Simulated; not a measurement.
# Fe4F8Zn2, a composed functional: a self-consistent calculation at fixed positions

Program: an electronic-structure code (development build), plane waves with its own PAW datasets. The cell is a known structure type with other elements put in, at an estimated volume. It was generated, and needn't be a real material.

## Input

Lengths are in Å, energies in eV and positions fractional. Keys for the starting density, mixing and convergence are left out.

```yaml
crystal:
  lattice:
    - [0.0, 4.38556846, 4.38556846]
    - [4.38556846, 0.0, 4.38556846]
    - [4.38556846, 4.38556846, 0.0]
  atoms:
    - { symbol: Fe, position: [0.625, 0.625, 0.625] }
    - { symbol: Fe, position: [0.125, 0.625, 0.625] }
    - { symbol: Fe, position: [0.625, 0.625, 0.125] }
    - { symbol: Fe, position: [0.625, 0.125, 0.625] }
    - { symbol: F, position: [0.38, 0.38, 0.38] }
    - { symbol: F, position: [0.39, 0.87, 0.87] }
    - { symbol: F, position: [0.38, 0.38, 0.86] }
    - { symbol: F, position: [0.87, 0.39, 0.87] }
    - { symbol: F, position: [0.86, 0.38, 0.38] }
    - { symbol: F, position: [0.87, 0.87, 0.87] }
    - { symbol: F, position: [0.38, 0.86, 0.38] }
    - { symbol: F, position: [0.87, 0.87, 0.39] }
    - { symbol: Zn, position: [0.0, 0.0, 0.0] }
    - { symbol: Zn, position: [0.25, 0.25, 0.25] }
kpoints:
  mp_grid: { grid: [4, 4, 4], shift: [0.0, 0.0, 0.0] }
magnetization:
  spin_polarized: false
scf:
  occupations: { method: fermi_dirac }
  lower_state_search: "off"
hamiltonian:
  pseudopotentials: { kind: paw }
  xc: { exchange: { pbe: 0.23, b88: 0.77 }, correlation: pbesol }
basis:
  ecutwfc: 420
```

## Result

- Free energy: -31102.6916 eV per cell, -2221.6208 eV per atom (its zero depends on the PAW datasets)
- Energy extrapolated to zero smearing: -31102.3721 eV per cell
- Valence electrons: 144
- k-points at the start of the run: 8
- Spin: not polarised

Electrons near each atom are the smooth valence density's integral over a sphere (radii in Å: Fe 1.40, F 0.96, Zn 1.40). The spheres may overlap, only waves up to 11 Å⁻¹ are summed, and the values aren't ionic charges.

| Atom | Electrons |
|---|---|
| Fe 1 | 15.45 |
| Fe 2 | 15.45 |
| Fe 3 | 15.45 |
| Fe 4 | 15.45 |
| F 5 | 6.72 |
| F 6 | 6.72 |
| F 7 | 6.72 |
| F 8 | 6.72 |
| F 9 | 6.72 |
| F 10 | 6.72 |
| F 11 | 6.72 |
| F 12 | 6.72 |
| Zn 13 | 11.59 |
| Zn 14 | 11.59 |

Long-wave Fourier components of the smooth valence density, as its integral over the cell times exp(-iG·r), in electrons:

| h k l | d, Å | Re | Im |
|---|---|---|---|
| 0 0 1 | 5.064 | -11.2 | 11.2 |
| 0 1 0 | 5.064 | -11.2 | 11.2 |
| 1 0 0 | 5.064 | -11.2 | 11.2 |
| 1 1 1 | 5.064 | -11.2 | -11.2 |
| 0 1 -1 | 3.101 | 17.2 | 0.00 |
| 1 0 -1 | 3.101 | 17.2 | 0.00 |
| 1 1 2 | 3.101 | 17.2 | 0.00 |
| 1 2 1 | 3.101 | 17.2 | 0.00 |
| 1 -1 0 | 3.101 | 17.2 | 0.00 |
| 2 1 1 | 3.101 | 17.2 | 0.00 |
| 0 1 2 | 2.645 | 22.4 | 22.4 |
| 0 2 1 | 2.645 | 22.4 | 22.4 |
| 1 0 2 | 2.645 | 22.4 | 22.4 |
| 1 2 2 | 2.645 | 22.4 | -22.4 |

This state isn't known to be the ground state.
